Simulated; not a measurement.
# Ag6Sb2, r2SCAN: a self-consistent calculation at fixed positions

Program: an electronic-structure code (development build), plane waves with its own PAW datasets. The cell is a known structure type with other elements put in, at an estimated volume, with no exact symmetry. It was generated, and needn't be a real material.

## Input

Lengths are in Å, energies in eV and positions fractional. Keys for the starting density, mixing and convergence are left out.

```yaml
crystal:
  lattice:
    - [5.95225067, 0.03616492, -0.02098186]
    - [0.02928274, 4.7952223, -0.01007475]
    - [-0.01835479, -0.01088529, 5.18135347]
  atoms:
    - { symbol: Ag, position: [0.258633, 0.005662, 0.836962] }
    - { symbol: Ag, position: [0.757686, 0.000243, 0.841913] }
    - { symbol: Ag, position: [0.755008, 0.493203, 0.171249] }
    - { symbol: Ag, position: [0.249778, 0.50763, 0.155993] }
    - { symbol: Sb, position: [0.991891, 0.017279, 0.321605] }
    - { symbol: Sb, position: [0.49875, 0.492432, 0.663887] }
    - { symbol: Ag, position: [0.998913, 0.497807, 0.674537] }
    - { symbol: Ag, position: [0.500563, 0.003877, 0.322787] }
kpoints:
  mp_grid: { grid: [3, 4, 4], shift: [0.5, 0.0, 0.5] }
magnetization:
  spin_polarized: false
scf:
  occupations: { method: fermi_dirac }
  lower_state_search: "off"
hamiltonian:
  pseudopotentials: { kind: paw }
  xc: r2scan
basis:
  ecutwfc: 500
```

## Result

- Free energy: -58621.3977 eV per cell, -7327.6747 eV per atom (its zero depends on the PAW datasets)
- Energy extrapolated to zero smearing: -58621.3762 eV per cell
- Valence electrons: 144
- k-points at the start of the run: 24
- Spin: not polarised

Electrons near each atom are the smooth valence density's integral over a sphere (radii in Å: Ag 1.40, Sb 1.40). The spheres may overlap, only waves up to 11 Å⁻¹ are summed, and the values aren't ionic charges.

| Atom | Electrons |
|---|---|
| Ag 1 | 18.11 |
| Ag 2 | 18.12 |
| Ag 3 | 18.13 |
| Ag 4 | 18.11 |
| Sb 5 | 13.17 |
| Sb 6 | 13.16 |
| Ag 7 | 18.10 |
| Ag 8 | 18.11 |

Long-wave Fourier components of the smooth valence density, as its integral over the cell times exp(-iG·r), in electrons:

| h k l | d, Å | Re | Im |
|---|---|---|---|
| 1 0 0 | 5.952 | 0.44 | 0.72 |
| 0 0 1 | 5.181 | 8.03 | -0.95 |
| 0 1 0 | 4.795 | -0.04 | -2.97 |
| 1 0 -1 | 3.922 | -0.64 | -8.17 |
| 1 0 1 | 3.894 | 2.32 | 5.99 |
| 1 1 0 | 3.756 | -7.84 | 0.11 |
| 1 -1 0 | 3.712 | -9.58 | 1.04 |
| 0 1 -1 | 3.526 | 1.75 | -4.27 |
| 0 1 1 | 3.512 | 1.29 | 5.81 |
| 1 1 -1 | 3.052 | 3.88 | 2.70 |
| 1 1 1 | 3.030 | 2.28 | -0.03 |
| 1 -1 -1 | 3.019 | 1.49 | -0.43 |
| 1 -1 1 | 3.016 | 3.23 | 2.48 |
| 2 0 0 | 2.976 | -7.39 | 4.45 |

This state isn't known to be the ground state.
